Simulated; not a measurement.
# LiGeMgBa, BLYP: a self-consistent calculation at fixed positions

Program: an electronic-structure code (development build), plane waves with its own PAW datasets. The system is an isolated atom, molecule or cluster in a periodic box.

## Input

Lengths are in Å, energies in eV and positions fractional. Keys for the starting density, mixing and convergence are left out.

```yaml
crystal:
  lattice:
    - [12.947145, 0.0, 0.0]
    - [0.0, 12.947145, 0.0]
    - [0.0, 0.0, 12.947145]
  atoms:
    - { symbol: Li, position: [0.5, 0.5, 0.5] }
    - { symbol: Ge, position: [0.330702006, 0.59774427, 0.511283755] }
    - { symbol: Mg, position: [0.5, 0.695488503, 0.424337361] }
    - { symbol: Ba, position: [0.5, 0.695488603, 0.684946002] }
kpoints:
  mp_grid: { grid: [1, 1, 1], shift: [0.0, 0.0, 0.0] }
magnetization:
  spin_polarized: false
scf:
  occupations: { method: cold, width: 0.0562 }
  lower_state_search: "off"
hamiltonian:
  pseudopotentials: { kind: paw }
  xc: blyp
basis:
  ecutwfc: 420
```

## Result

- Free energy: -12402.5830 eV per cell, -3100.6457 eV per atom (its zero depends on the PAW datasets)
- Energy extrapolated to zero smearing: -12402.5768 eV per cell
- Valence electrons: 37
- k-points at the start of the run: 1
- Spin: not polarised

Electrons near each atom are the smooth valence density's integral over a sphere (radii in Å: Li 1.40, Ge 1.40, Mg 1.40, Ba 1.40). The spheres may overlap, only waves up to 11 Å⁻¹ are summed, and the values aren't ionic charges.

| Atom | Electrons |
|---|---|
| Li 1 | 2.53 |
| Ge 2 | 12.60 |
| Mg 3 | 8.82 |
| Ba 4 | 7.30 |

Long-wave Fourier components of the smooth valence density, as its integral over the cell times exp(-iG·r), in electrons:

| h k l | d, Å | Re | Im |
|---|---|---|---|
| 0 0 1 | 12.947 | -29.1 | 4.80 |
| 0 1 0 | 12.947 | -20.5 | 25.8 |
| 1 0 0 | 12.947 | -28.3 | -12.3 |
| 0 1 1 | 9.155 | 14.0 | -21.0 |
| 0 1 -1 | 9.155 | 21.5 | -17.1 |
| 1 0 1 | 9.155 | 21.9 | 8.02 |
| 1 0 -1 | 9.155 | 20.2 | 15.8 |
| 1 1 0 | 9.155 | 20.9 | -10.9 |
| 1 -1 0 | 9.155 | 7.29 | 30.4 |
| 1 1 1 | 7.475 | -15.9 | 6.98 |
| 1 1 -1 | 7.475 | -20.7 | 3.15 |
| 1 -1 1 | 7.475 | -8.82 | -23.0 |
| 1 -1 -1 | 7.475 | -1.25 | -24.9 |
| 0 0 2 | 6.474 | 15.6 | -0.10 |

This state isn't known to be the ground state.
